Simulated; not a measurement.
# Sc3Sn6, r2SCAN: a self-consistent calculation at fixed positions

Program: an electronic-structure code (development build), plane waves with its own PAW datasets. The cell is a known structure type with other elements put in, at an estimated volume. It was generated, and needn't be a real material.

## Input

Lengths are in Å, energies in eV and positions fractional. Keys for the starting density, mixing and convergence are left out.

```yaml
crystal:
  lattice:
    - [2.586895, 4.480629, 0.0]
    - [-2.586895, 4.480629, 0.0]
    - [0.0, 0.0, 7.430743]
  atoms:
    - { symbol: Sc, position: [0.5, 0.0, 0.8333] }
    - { symbol: Sc, position: [0.0, 0.5, 0.16663] }
    - { symbol: Sc, position: [0.5, 0.5, 0.49997] }
    - { symbol: Sn, position: [0.1667, 0.6666, 0.8333] }
    - { symbol: Sn, position: [0.3334, 0.8333, 0.16663] }
    - { symbol: Sn, position: [0.1667, 0.1667, 0.49997] }
    - { symbol: Sn, position: [0.8333, 0.3334, 0.8333] }
    - { symbol: Sn, position: [0.6666, 0.1667, 0.16663] }
    - { symbol: Sn, position: [0.8333, 0.8333, 0.49997] }
kpoints:
  mp_grid: { grid: [4, 4, 3], shift: [0.0, 0.0, 0.5] }
magnetization:
  spin_polarized: false
scf:
  occupations: { method: methfessel_paxton, width: 0.1579 }
  lower_state_search: "off"
hamiltonian:
  pseudopotentials: { kind: paw }
  xc: r2scan
basis:
  ecutwfc: 500
```

## Result

- Free energy: -42654.7961 eV per cell, -4739.4218 eV per atom (its zero depends on the PAW datasets)
- Energy extrapolated to zero smearing: -42654.7960 eV per cell
- Valence electrons: 117
- k-points at the start of the run: 8
- Spin: not polarised

Electrons near each atom are the smooth valence density's integral over a sphere (radii in Å: Sc 1.40, Sn 1.40). The spheres may overlap, only waves up to 11 Å⁻¹ are summed, and the values aren't ionic charges.

| Atom | Electrons |
|---|---|
| Sc 1 | 9.77 |
| Sc 2 | 9.77 |
| Sc 3 | 9.77 |
| Sn 4 | 12.54 |
| Sn 5 | 12.54 |
| Sn 6 | 12.54 |
| Sn 7 | 12.54 |
| Sn 8 | 12.54 |
| Sn 9 | 12.54 |

Long-wave Fourier components of the smooth valence density, as the integral over the cell of the density times exp(-iG·r), in electrons:

| h k l | d, Å | Re | Im |
|---|---|---|---|
| 0 1 0 | 4.481 | 2.36 | 0.00 |
| 1 0 0 | 4.481 | 2.36 | 0.00 |
| 1 1 0 | 4.481 | 2.36 | 0.00 |
| 0 1 1 | 3.837 | -2.17 | -3.76 |
| 0 1 -1 | 3.837 | -2.17 | 3.76 |
| 1 0 1 | 3.837 | -2.17 | 3.76 |
| 1 0 -1 | 3.837 | -2.17 | -3.76 |
| 1 1 1 | 3.837 | 4.34 | 0.00 |
| 1 1 -1 | 3.837 | 4.34 | 0.00 |
| 0 1 2 | 2.860 | 1.78 | -3.09 |
| 0 1 -2 | 2.860 | 1.78 | 3.09 |
| 1 0 2 | 2.860 | 1.78 | 3.09 |
| 1 0 -2 | 2.860 | 1.78 | -3.09 |
| 1 1 2 | 2.860 | -3.57 | 0.00 |

This state isn't known to be the ground state.
